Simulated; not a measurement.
# Na, r2SCAN: a self-consistent calculation at fixed positions

Program: an electronic-structure code (development build), plane waves with its own PAW datasets. The system is an isolated atom, molecule or cluster in a periodic box.

## Input

Lengths are in Å, energies in eV and positions fractional. Keys for the starting density, mixing and convergence are left out.

```yaml
crystal:
  lattice:
    - [10.543893, 0.0, 0.0]
    - [0.0, 10.543893, 0.0]
    - [0.0, 0.0, 10.543893]
  atoms:
    - { symbol: Na, position: [0.5, 0.5, 0.5], spin: 1.0 }
kpoints:
  mp_grid: { grid: [1, 1, 1], shift: [0.0, 0.0, 0.0] }
magnetization:
  spin_polarized: true
scf:
  occupations: { method: fermi_dirac, width: 0.0296 }
hamiltonian:
  pseudopotentials: { kind: paw }
  xc: r2scan
basis:
  ecutwfc: 500
```

## Result

- Free energy: -1487.5549 eV per cell, -1487.5549 eV per atom (its zero depends on the PAW datasets)
- Energy extrapolated to zero smearing: -1487.5549 eV per cell
- Valence electrons: 9
- k-points at the start of the run: 1
- Spin: collinear
- Total spin moment of the cell: about 1.0 μB

Electrons near each atom are the smooth valence density's integral over a sphere (radii in Å: Na 1.40). The spheres may overlap, only waves up to 11 Å⁻¹ are summed, and the values aren't ionic charges. The spin moments are the program's own, from other spheres that don't overlap.

| Atom | Electrons | Spin moment, μB |
|---|---|---|
| Na 1 | 8.16 | 0.98 |

Long-wave Fourier components of the smooth valence density, as its integral over the cell times exp(-iG·r), in electrons:

| h k l | d, Å | Re | Im |
|---|---|---|---|
| 0 0 1 | 10.544 | -8.60 | 0.00 |
| 0 1 0 | 10.544 | -8.60 | 0.00 |
| 1 0 0 | 10.544 | -8.60 | 0.00 |
| 0 1 1 | 7.456 | 8.28 | 0.00 |
| 0 1 -1 | 7.456 | 8.28 | 0.00 |
| 1 0 1 | 7.456 | 8.28 | 0.00 |
| 1 0 -1 | 7.456 | 8.28 | 0.00 |
| 1 1 0 | 7.456 | 8.28 | 0.00 |
| 1 -1 0 | 7.456 | 8.28 | 0.00 |
| 1 1 1 | 6.088 | -8.03 | 0.00 |
| 1 1 -1 | 6.088 | -8.03 | 0.00 |
| 1 -1 1 | 6.088 | -8.03 | 0.00 |
| 1 -1 -1 | 6.088 | -8.03 | 0.00 |
| 0 0 2 | 5.272 | 7.81 | 0.00 |

This state isn't known to be the ground state.
